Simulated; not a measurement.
# Ca2Au4, LDA: a self-consistent calculation at fixed positions

Program: an electronic-structure code (development build), plane waves with its own PAW datasets. The cell is a slab in vacuum. It was generated, and needn't be a real material.

## Input

Lengths are in Å, energies in eV and positions fractional. Keys for the starting density, mixing and convergence are left out.

```yaml
crystal:
  lattice:
    - [5.700731, 0.0, 0.0]
    - [1.721062, -4.249396, 0.0]
    - [0.0, 0.0, 20.02004446]
  atoms:
    - { symbol: Ca, position: [0.577635, 0.148296, 0.56580562] }
    - { symbol: Ca, position: [0.274506, 0.348235, 0.42852217] }
    - { symbol: Au, position: [0.873565, 0.08316, 0.42457448] }
    - { symbol: Au, position: [0.233208, 0.832501, 0.55018492] }
    - { symbol: Au, position: [0.015774, 0.405157, 0.57542552] }
    - { symbol: Au, position: [0.651041, 0.697177, 0.4846368] }
kpoints:
  mp_grid: { grid: [4, 4, 1], shift: [0.5, 0.5, 0.0] }
magnetization:
  spin_polarized: false
scf:
  occupations: { method: fermi_dirac }
  lower_state_search: "off"
hamiltonian:
  pseudopotentials: { kind: paw }
  xc: lda
efield:
  axis: 3
  dipole_correction: true
basis:
  ecutwfc: 420
```

## Result

- Free energy: -55005.6843 eV per cell, -9167.6141 eV per atom (its zero depends on the PAW datasets)
- Energy extrapolated to zero smearing: -55005.6468 eV per cell
- Valence electrons: 96
- k-points at the start of the run: 8
- Spin: not polarised

Electrons near each atom are the smooth valence density's integral over a sphere (radii in Å: Ca 1.40, Au 1.40). The spheres may overlap, only waves up to 11 Å⁻¹ are summed, and the values aren't ionic charges.

| Atom | Electrons |
|---|---|
| Ca 1 | 8.63 |
| Ca 2 | 8.38 |
| Au 3 | 17.80 |
| Au 4 | 18.01 |
| Au 5 | 17.95 |
| Au 6 | 17.99 |

Long-wave Fourier components of the smooth valence density, as its integral over the cell times exp(-iG·r), in electrons:

| h k l | d, Å | Re | Im |
|---|---|---|---|
| 0 0 1 | 20.020 | -87.8 | 3.71 |
| 0 0 2 | 10.010 | 65.8 | -6.80 |
| 0 0 3 | 6.673 | -36.3 | 8.75 |
| 1 0 0 | 5.284 | 11.6 | 2.98 |
| 1 0 1 | 5.109 | -1.57 | -1.66 |
| 1 0 -1 | 5.109 | -16.7 | -4.38 |
| 0 0 4 | 5.005 | 7.13 | -9.29 |
| 1 0 2 | 4.673 | -11.1 | 0.76 |
| 1 0 -2 | 4.673 | 16.1 | 5.63 |
| 0 1 0 | 4.249 | 3.31 | -0.15 |
| 1 1 0 | 4.161 | 0.19 | -9.24 |
| 0 1 1 | 4.157 | -5.32 | -7.13 |
| 0 1 -1 | 4.157 | -0.51 | 3.42 |
| 1 0 3 | 4.143 | 23.2 | -0.58 |

This state isn't known to be the ground state.
